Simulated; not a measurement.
# PdMo2S4, r2SCAN: a self-consistent calculation at fixed positions

Program: an electronic-structure code (development build), plane waves with its own PAW datasets. The cell is a known structure type with other elements put in, at an estimated volume. It was generated, and needn't be a real material.

## Input

Lengths are in Å, energies in eV and positions fractional. Keys for the starting density, mixing and convergence are left out.

```yaml
crystal:
  lattice:
    - [0.0, 3.553619, 0.0]
    - [6.172075, 0.0, 0.0]
    - [-2.97998, 1.776809, -5.786642]
  atoms:
    - { symbol: Pd, position: [0.5, 0.5, 0.0] }
    - { symbol: Mo, position: [0.242, 0.7673, 0.516] }
    - { symbol: Mo, position: [0.758, 0.2327, 0.484] }
    - { symbol: S, position: [0.87, 0.478, 0.26] }
    - { symbol: S, position: [0.13, 0.522, 0.74] }
    - { symbol: S, position: [0.381, 0.942, 0.238] }
    - { symbol: S, position: [0.619, 0.058, 0.762] }
kpoints:
  mp_grid: { grid: [5, 4, 3], shift: [0.5, 0.5, 0.5] }
magnetization:
  spin_polarized: false
scf:
  occupations: { method: gaussian, width: 0.2378 }
  lower_state_search: "off"
hamiltonian:
  pseudopotentials: { kind: paw }
  xc: r2scan
basis:
  ecutwfc: 500
```

## Result

- Free energy: -20547.2013 eV per cell, -2935.3145 eV per atom (its zero depends on the PAW datasets)
- Energy extrapolated to zero smearing: -20547.1225 eV per cell
- Valence electrons: 70
- k-points at the start of the run: 30
- Spin: not polarised

Electrons near each atom are the smooth valence density's integral over a sphere (radii in Å: Pd 1.40, Mo 1.40, S 1.32). The spheres may overlap, only waves up to 11 Å⁻¹ are summed, and the values aren't ionic charges.

| Atom | Electrons |
|---|---|
| Pd 1 | 17.44 |
| Mo 2 | 12.51 |
| Mo 3 | 12.51 |
| S 4 | 5.50 |
| S 5 | 5.50 |
| S 6 | 5.45 |
| S 7 | 5.45 |

Long-wave Fourier components of the smooth valence density, as its integral over the cell times exp(-iG·r), in electrons:

| h k l | d, Å | Re | Im |
|---|---|---|---|
| 0 0 1 | 5.787 | -7.15 | 0.00 |
| 0 1 0 | 5.487 | -13.6 | 0.00 |
| 0 1 -1 | 5.404 | -16.4 | 0.00 |
| 1 0 0 | 3.397 | -12.1 | 0.00 |
| 1 0 1 | 3.397 | -12.1 | 0.00 |
| 0 1 1 | 3.299 | -13.8 | 0.00 |
| 0 1 -2 | 3.245 | -13.8 | 0.00 |
| 0 2 -1 | 3.086 | 22.3 | 0.00 |
| 1 1 0 | 3.079 | 22.0 | 0.00 |
| 1 -1 1 | 3.079 | 22.0 | 0.00 |
| 0 0 2 | 2.893 | 16.1 | 0.00 |
| 0 2 0 | 2.744 | 4.80 | 0.00 |
| 1 -1 0 | 2.729 | -10.2 | 0.00 |
| 1 1 1 | 2.729 | -10.2 | 0.00 |

This state isn't known to be the ground state.
